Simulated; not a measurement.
# Ge4Zr2, PBE: a self-consistent calculation at fixed positions

Program: an electronic-structure code (development build), plane waves with its own PAW datasets. The cell is a known structure type with other elements put in, then strained and with its atoms displaced. It was generated, and needn't be a real material.

## Input

Lengths are in Å, energies in eV and positions fractional. Keys for the starting density, mixing and convergence are left out.

```yaml
crystal:
  lattice:
    - [0.008423, 3.999449, 0.086312]
    - [6.345043, -1.986128, -0.064484]
    - [0.01364, -0.089099, -4.159463]
  atoms:
    - { symbol: Ge, position: [0.001137, 0.988838, 0.045729] }
    - { symbol: Ge, position: [0.134734, 0.33573, 0.433032] }
    - { symbol: Ge, position: [0.863567, 0.631793, 0.481562] }
    - { symbol: Ge, position: [0.585498, 0.014802, 0.457806] }
    - { symbol: Zr, position: [0.357228, 0.665908, 0.983182] }
    - { symbol: Zr, position: [0.618262, 0.313305, 0.02664] }
kpoints:
  mp_grid: { grid: [5, 3, 4], shift: [0.5, 0.5, 0.0] }
magnetization:
  spin_polarized: false
scf:
  occupations: { method: fermi_dirac }
  lower_state_search: "off"
hamiltonian:
  pseudopotentials: { kind: paw }
  xc: pbe
basis:
  ecutwfc: 420
```

## Result

- Free energy: -25548.2796 eV per cell, -4258.0466 eV per atom (its zero depends on the PAW datasets)
- Energy extrapolated to zero smearing: -25548.2319 eV per cell
- Valence electrons: 80
- k-points at the start of the run: 31
- Spin: not polarised

Electrons near each atom are the smooth valence density's integral over a sphere (radii in Å: Ge 1.40, Zr 1.40). The spheres may overlap, only waves up to 11 Å⁻¹ are summed, and the values aren't ionic charges.

| Atom | Electrons |
|---|---|
| Ge 1 | 13.07 |
| Ge 2 | 13.31 |
| Ge 3 | 13.14 |
| Ge 4 | 13.13 |
| Zr 5 | 10.14 |
| Zr 6 | 10.35 |

Long-wave Fourier components of the smooth valence density, as its integral over the cell times exp(-iG·r), in electrons:

| h k l | d, Å | Re | Im |
|---|---|---|---|
| 0 1 0 | 6.349 | 1.21 | -2.43 |
| 0 0 1 | 4.157 | -5.62 | -12.6 |
| 1 0 0 | 3.817 | 5.63 | 4.76 |
| 1 -1 0 | 3.807 | 0.36 | 3.28 |
| 0 1 1 | 3.488 | 1.11 | -0.75 |
| 0 1 -1 | 3.467 | 10.3 | 4.35 |
| 0 2 0 | 3.175 | 6.62 | -2.58 |
| 1 1 0 | 2.912 | -6.30 | 5.76 |
| 1 -2 0 | 2.900 | -5.24 | 4.68 |
| 1 -1 -1 | 2.870 | 7.73 | -1.95 |
| 1 0 -1 | 2.868 | -2.90 | -2.54 |
| 1 0 1 | 2.758 | -1.98 | -9.15 |
| 1 -1 1 | 2.749 | 11.6 | -4.97 |
| 0 2 1 | 2.531 | 2.04 | 1.01 |

This state isn't known to be the ground state.
